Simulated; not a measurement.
# Rh3In3Ho3, a composed functional: a self-consistent calculation at fixed positions

Program: an electronic-structure code (development build), plane waves with its own PAW datasets. The cell is a known structure type with other elements put in, at an estimated volume. It was generated, and needn't be a real material.

## Input

Lengths are in Å, energies in eV and positions fractional. Keys for the starting density, mixing and convergence are left out.

```yaml
crystal:
  lattice:
    - [3.801905, 6.585091, 0.0]
    - [-3.801905, 6.585091, 0.0]
    - [0.0, 0.0, 3.871973]
  atoms:
    - { symbol: Rh, position: [0.0, 0.0, 0.5] }
    - { symbol: In, position: [0.74116, 0.25884, 0.0] }
    - { symbol: In, position: [0.25884, 0.0, 0.0] }
    - { symbol: In, position: [0.0, 0.74116, 0.0] }
    - { symbol: Ho, position: [0.40473, 0.59527, 0.5] }
    - { symbol: Ho, position: [0.59527, 0.0, 0.5] }
    - { symbol: Ho, position: [0.0, 0.40473, 0.5] }
    - { symbol: Rh, position: [0.3333, 0.3334, 0.0] }
    - { symbol: Rh, position: [0.6667, 0.6666, 0.0] }
kpoints:
  mp_grid: { grid: [3, 3, 5], shift: [0.0, 0.0, 0.0] }
magnetization:
  spin_polarized: false
scf:
  occupations: { method: gaussian, width: 0.03 }
  lower_state_search: standard
hamiltonian:
  pseudopotentials: { kind: paw }
  xc: { exchange: r2scan, correlation: pbe }
basis:
  ecutwfc: 500
```

## Result

- Free energy: -70062.5598 eV per cell, -7784.7289 eV per atom (its zero depends on the PAW datasets)
- Energy extrapolated to zero smearing: -70062.5350 eV per cell
- Valence electrons: 153
- k-points at the start of the run: 23 (the crystal's symmetry wasn't imposed)
- Spin: not polarised

Electrons near each atom are the smooth valence density's integral over a sphere (radii in Å: Rh 1.40, In 1.40, Ho 1.40). The spheres may overlap, only waves up to 11 Å⁻¹ are summed, and the values aren't ionic charges.

| Atom | Electrons |
|---|---|
| Rh 1 | 16.38 |
| In 2 | 11.58 |
| In 3 | 11.58 |
| In 4 | 11.58 |
| Ho 5 | 18.88 |
| Ho 6 | 18.88 |
| Ho 7 | 18.88 |
| Rh 8 | 16.28 |
| Rh 9 | 16.28 |

Long-wave Fourier components of the smooth valence density, as its integral over the cell times exp(-iG·r), in electrons:

| h k l | d, Å | Re | Im |
|---|---|---|---|
| 0 1 0 | 6.585 | -2.13 | 0.00 |
| 1 0 0 | 6.585 | -2.11 | 0.00 |
| 1 1 0 | 6.585 | -2.11 | 0.00 |
| 0 0 1 | 3.872 | -6.68 | 0.00 |
| 1 -1 0 | 3.802 | 8.16 | 12.9 |
| 1 2 0 | 3.802 | 8.16 | 12.9 |
| 2 1 0 | 3.802 | 8.16 | -12.9 |
| 0 1 1 | 3.338 | -6.74 | 0.00 |
| 0 1 -1 | 3.338 | -6.73 | 0.00 |
| 1 0 1 | 3.338 | -6.73 | 0.00 |
| 1 0 -1 | 3.338 | -6.72 | 0.00 |
| 1 1 1 | 3.338 | -6.72 | 0.00 |
| 1 1 -1 | 3.338 | -6.73 | 0.00 |
| 0 2 0 | 3.292 | 16.8 | 0.00 |

This state isn't known to be the ground state.
